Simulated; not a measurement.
# CsH, r2SCAN: a self-consistent calculation at fixed positions

Program: an electronic-structure code (development build), plane waves with its own PAW datasets. The cell is a known structure type with other elements put in, at an estimated volume. It was generated, and needn't be a real material.

## Input

Lengths are in Å, energies in eV and positions fractional. Keys for the starting density, mixing and convergence are left out.

```yaml
crystal:
  lattice:
    - [0.0, 3.108026, 3.108026]
    - [3.108026, 0.0, 3.108026]
    - [3.108026, 3.108026, 0.0]
  atoms:
    - { symbol: Cs, position: [0.0, 0.0, 0.0] }
    - { symbol: H, position: [0.5, 0.5, 0.5] }
kpoints:
  mp_grid: { grid: [5, 5, 5], shift: [0.0, 0.0, 0.0] }
magnetization:
  spin_polarized: false
scf:
  occupations: { method: fermi_dirac, width: 0.0743 }
  lower_state_search: "off"
hamiltonian:
  pseudopotentials: { kind: paw }
  xc: r2scan
basis:
  ecutwfc: 500
```

## Result

- Free energy: -5702.3785 eV per cell, -2851.1893 eV per atom (its zero depends on the PAW datasets)
- Energy extrapolated to zero smearing: -5702.3785 eV per cell
- Valence electrons: 10
- k-points at the start of the run: 10
- Spin: not polarised

Electrons near each atom are the smooth valence density's integral over a sphere (radii in Å: Cs 1.40, H 0.66). The spheres may overlap, only waves up to 11 Å⁻¹ are summed, and the values aren't ionic charges.

| Atom | Electrons |
|---|---|
| Cs 1 | 6.69 |
| H 2 | 0.61 |

Long-wave Fourier components of the smooth valence density, as its integral over the cell times exp(-iG·r), in electrons:

| h k l | d, Å | Re | Im |
|---|---|---|---|
| 0 0 1 | 3.589 | 3.06 | 0.00 |
| 0 1 0 | 3.589 | 3.06 | 0.00 |
| 1 0 0 | 3.589 | 3.06 | 0.00 |
| 1 1 1 | 3.589 | 3.06 | 0.00 |
| 0 1 1 | 3.108 | 4.14 | 0.00 |
| 1 0 1 | 3.108 | 4.14 | 0.00 |
| 1 1 0 | 3.108 | 4.14 | 0.00 |
| 1 2 1 | 2.198 | 1.62 | 0.00 |
| 2 1 1 | 2.198 | 1.62 | 0.00 |
| 0 1 -1 | 2.198 | 1.62 | 0.00 |
| 1 0 -1 | 2.198 | 1.62 | 0.00 |
| 1 1 2 | 2.198 | 1.62 | 0.00 |
| 1 -1 0 | 2.198 | 1.62 | 0.00 |
| 0 1 2 | 1.874 | -0.07 | 0.00 |

This state isn't known to be the ground state.
